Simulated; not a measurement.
# S4GeHgCu2, r2SCAN: a self-consistent calculation at fixed positions

Program: an electronic-structure code (development build), plane waves with its own PAW datasets. The cell is strained, with displaced atoms. It was generated, and needn't be a real material.

## Input

Lengths are in Å, energies in eV and positions fractional. Keys for the starting density, mixing and convergence are left out.

```yaml
crystal:
  lattice:
    - [-0.102731, 5.454094, -0.126339]
    - [5.322542, -0.102731, 0.032276]
    - [2.578901, 2.797044, -5.309004]
  atoms:
    - { symbol: S, position: [0.40254, 0.394045, 0.743614] }
    - { symbol: S, position: [0.586187, 0.143117, 0.259075] }
    - { symbol: S, position: [0.888595, 0.879898, 0.714887] }
    - { symbol: S, position: [0.120367, 0.599775, 0.269746] }
    - { symbol: Ge, position: [0.496095, 0.52043, 0.996542] }
    - { symbol: Hg, position: [0.015152, 0.983951, 0.002491] }
    - { symbol: Cu, position: [0.748938, 0.222627, 0.507483] }
    - { symbol: Cu, position: [0.243458, 0.749675, 0.512923] }
kpoints:
  mp_grid: { grid: [4, 4, 4], shift: [0.5, 0.5, 0.5] }
magnetization:
  spin_polarized: false
scf:
  occupations: { method: fermi_dirac, width: 0.0611 }
  lower_state_search: "off"
hamiltonian:
  pseudopotentials: { kind: paw }
  xc: r2scan
basis:
  ecutwfc: 500
```

## Result

- Free energy: -35019.0131 eV per cell, -4377.3766 eV per atom (its zero depends on the PAW datasets)
- Energy extrapolated to zero smearing: -35019.0131 eV per cell
- Valence electrons: 96
- k-points at the start of the run: 32
- Spin: not polarised

Electrons near each atom are the smooth valence density's integral over a sphere (radii in Å: S 1.32, Ge 1.40, Hg 1.40, Cu 1.40). The spheres may overlap, only waves up to 11 Å⁻¹ are summed, and the values aren't ionic charges.

| Atom | Electrons |
|---|---|
| S 1 | 5.52 |
| S 2 | 5.46 |
| S 3 | 5.61 |
| S 4 | 5.54 |
| Ge 5 | 13.26 |
| Hg 6 | 18.77 |
| Cu 7 | 18.88 |
| Cu 8 | 18.95 |

Long-wave Fourier components of the smooth valence density, as the integral over the cell of the density times exp(-iG·r), in electrons:

| h k l | d, Å | Re | Im |
|---|---|---|---|
| 0 0 1 | 5.258 | -7.56 | 2.11 |
| 1 0 1 | 4.930 | 2.88 | -2.35 |
| 0 1 0 | 4.767 | 6.46 | 2.78 |
| 1 0 0 | 4.748 | 4.34 | -2.23 |
| 0 1 1 | 4.726 | -0.19 | 2.31 |
| 1 -1 0 | 3.880 | -6.47 | -0.44 |
| 1 1 1 | 3.736 | -6.41 | -1.49 |
| 1 -1 1 | 3.184 | 51.5 | 6.47 |
| 1 1 2 | 3.080 | 51.9 | -12.1 |
| 1 -1 -1 | 3.063 | 51.4 | -11.5 |
| 1 1 0 | 3.011 | 51.3 | 12.6 |
| 1 0 2 | 3.011 | 4.03 | -2.28 |
| 0 1 -1 | 2.941 | 1.43 | 1.90 |
| 0 1 2 | 2.913 | 7.49 | 1.08 |

This state isn't known to be the ground state.
